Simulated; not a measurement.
# Pd3Tl3Y3, a composed functional: a self-consistent calculation at fixed positions

Program: an electronic-structure code (development build), plane waves with its own PAW datasets. The cell matches entry 1523613 of the Crystallography Open Database, at 1.050 times its volume per atom.

## Input

Lengths are in Å, energies in eV and positions fractional. Keys for the starting density, mixing and convergence are left out.

```yaml
crystal:
  lattice:
    - [7.8741322, 0.0, 0.0]
    - [-3.9370661, 6.81919361, 0.0]
    - [0.0, 0.0, 3.81206374]
  atoms:
    - { symbol: Pd, position: [0.0, 0.0, 0.5] }
    - { symbol: Tl, position: [0.245, 0.0, 0.0] }
    - { symbol: Tl, position: [0.755, 0.755, 0.0] }
    - { symbol: Tl, position: [0.0, 0.245, 0.0] }
    - { symbol: Pd, position: [0.3333, 0.6667, 0.0] }
    - { symbol: Pd, position: [0.6667, 0.3333, 0.0] }
    - { symbol: "Y", position: [0.585, 0.0, 0.5] }
    - { symbol: "Y", position: [0.415, 0.415, 0.5] }
    - { symbol: "Y", position: [0.0, 0.585, 0.5] }
kpoints:
  mp_grid: { grid: [3, 3, 5], shift: [0.0, 0.0, 0.5] }
magnetization:
  spin_polarized: false
scf:
  occupations: { method: fermi_dirac, width: 0.0122 }
  lower_state_search: "off"
hamiltonian:
  pseudopotentials: { kind: paw }
  xc: { exchange: rpbe, correlation: pbe }
basis:
  ecutwfc: 420
```

## Result

- Free energy: -66890.7215 eV per cell, -7432.3024 eV per atom (its zero depends on the PAW datasets)
- Energy extrapolated to zero smearing: -66890.7195 eV per cell
- Valence electrons: 126
- k-points at the start of the run: 12
- Spin: not polarised

Electrons near each atom are the smooth valence density's integral over a sphere (radii in Å: Pd 1.40, Tl 1.40, Y 1.40). The spheres may overlap, only waves up to 11 Å⁻¹ are summed, and the values aren't ionic charges.

| Atom | Electrons |
|---|---|
| Pd 1 | 17.47 |
| Tl 2 | 11.44 |
| Tl 3 | 11.44 |
| Tl 4 | 11.44 |
| Pd 5 | 17.28 |
| Pd 6 | 17.28 |
| Y 7 | 8.79 |
| Y 8 | 8.79 |
| Y 9 | 8.79 |

Long-wave Fourier components of the smooth valence density, as its integral over the cell times exp(-iG·r), in electrons:

| h k l | d, Å | Re | Im |
|---|---|---|---|
| 1 -1 0 | 6.819 | 5.36 | 0.00 |
| 0 1 0 | 6.819 | 5.38 | 0.00 |
| 1 0 0 | 6.819 | 5.38 | 0.00 |
| 1 -2 0 | 3.937 | 25.0 | -4.22 |
| 2 -1 0 | 3.937 | 25.0 | 4.22 |
| 1 1 0 | 3.937 | 25.0 | -4.22 |
| 0 0 1 | 3.812 | 19.8 | 0.00 |
| 2 -2 0 | 3.410 | 3.87 | 0.00 |
| 0 2 0 | 3.410 | 3.84 | 0.00 |
| 2 0 0 | 3.410 | 3.84 | 0.00 |
| 1 -1 1 | 3.327 | -12.9 | 0.00 |
| 1 -1 -1 | 3.327 | -12.9 | 0.00 |
| 0 1 1 | 3.327 | -12.9 | 0.00 |
| 0 1 -1 | 3.327 | -12.9 | 0.00 |

This state isn't known to be the ground state.
